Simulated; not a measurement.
# Ir4Si4, PBEsol: a self-consistent calculation at fixed positions

Program: an electronic-structure code (development build), plane waves with its own PAW datasets. The cell is a slab in vacuum. It was generated, and needn't be a real material.

## Input

Lengths are in Å, energies in eV and positions fractional. Keys for the starting density, mixing and convergence are left out.

```yaml
crystal:
  lattice:
    - [6.113811, 0.0, 0.0]
    - [-0.058144, 5.552817, 0.0]
    - [0.0, 0.0, 18.78721233]
  atoms:
    - { symbol: Ir, position: [0.209671, 0.499753, 0.54639295] }
    - { symbol: Ir, position: [0.326761, 0.03988, 0.54723173] }
    - { symbol: Ir, position: [0.800526, 0.477816, 0.45322173] }
    - { symbol: Ir, position: [0.732574, 0.032588, 0.47335807] }
    - { symbol: Si, position: [0.435928, 0.236279, 0.4524354] }
    - { symbol: Si, position: [0.079384, 0.811046, 0.47024654] }
    - { symbol: Si, position: [0.538839, 0.738817, 0.5475646] }
    - { symbol: Si, position: [0.944428, 0.154893, 0.54621928] }
kpoints:
  mp_grid: { grid: [3, 3, 1], shift: [0.0, 0.0, 0.0] }
magnetization:
  spin_polarized: false
scf:
  occupations: { method: fermi_dirac }
  lower_state_search: "off"
hamiltonian:
  pseudopotentials: { kind: paw }
  xc: pbesol
efield:
  axis: 3
  dipole_correction: true
basis:
  ecutwfc: 420
```

## Result

- Free energy: -49675.1682 eV per cell, -6209.3960 eV per atom (its zero depends on the PAW datasets)
- Energy extrapolated to zero smearing: -49675.0910 eV per cell
- Valence electrons: 84
- k-points at the start of the run: 5
- Spin: not polarised

Electrons near each atom are the smooth valence density's integral over a sphere (radii in Å: Ir 1.40, Si 1.40). The spheres may overlap, only waves up to 11 Å⁻¹ are summed, and the values aren't ionic charges.

| Atom | Electrons |
|---|---|
| Ir 1 | 16.01 |
| Ir 2 | 16.46 |
| Ir 3 | 15.83 |
| Ir 4 | 16.63 |
| Si 5 | 3.91 |
| Si 6 | 3.56 |
| Si 7 | 3.80 |
| Si 8 | 4.28 |

Long-wave Fourier components of the smooth valence density, as the integral over the cell of the density times exp(-iG·r), in electrons:

| h k l | d, Å | Re | Im |
|---|---|---|---|
| 0 0 1 | 18.787 | -79.5 | 2.44 |
| 0 0 2 | 9.394 | 67.0 | -4.26 |
| 0 0 3 | 6.262 | -49.6 | 5.04 |
| 1 0 0 | 6.114 | -0.36 | 0.51 |
| 1 0 1 | 5.813 | 13.6 | -2.65 |
| 1 0 -1 | 5.813 | -13.0 | 0.86 |
| 0 1 0 | 5.553 | 1.87 | -8.27 |
| 0 1 1 | 5.325 | -2.62 | 9.63 |
| 0 1 -1 | 5.325 | -1.65 | 6.03 |
| 1 0 2 | 5.124 | -24.8 | 5.18 |
| 1 0 -2 | 5.124 | 24.5 | -1.31 |
| 0 1 2 | 4.780 | 3.72 | -9.78 |
| 0 1 -2 | 4.780 | 2.01 | -3.47 |
| 0 0 4 | 4.697 | 30.8 | -4.72 |

This state isn't known to be the ground state.
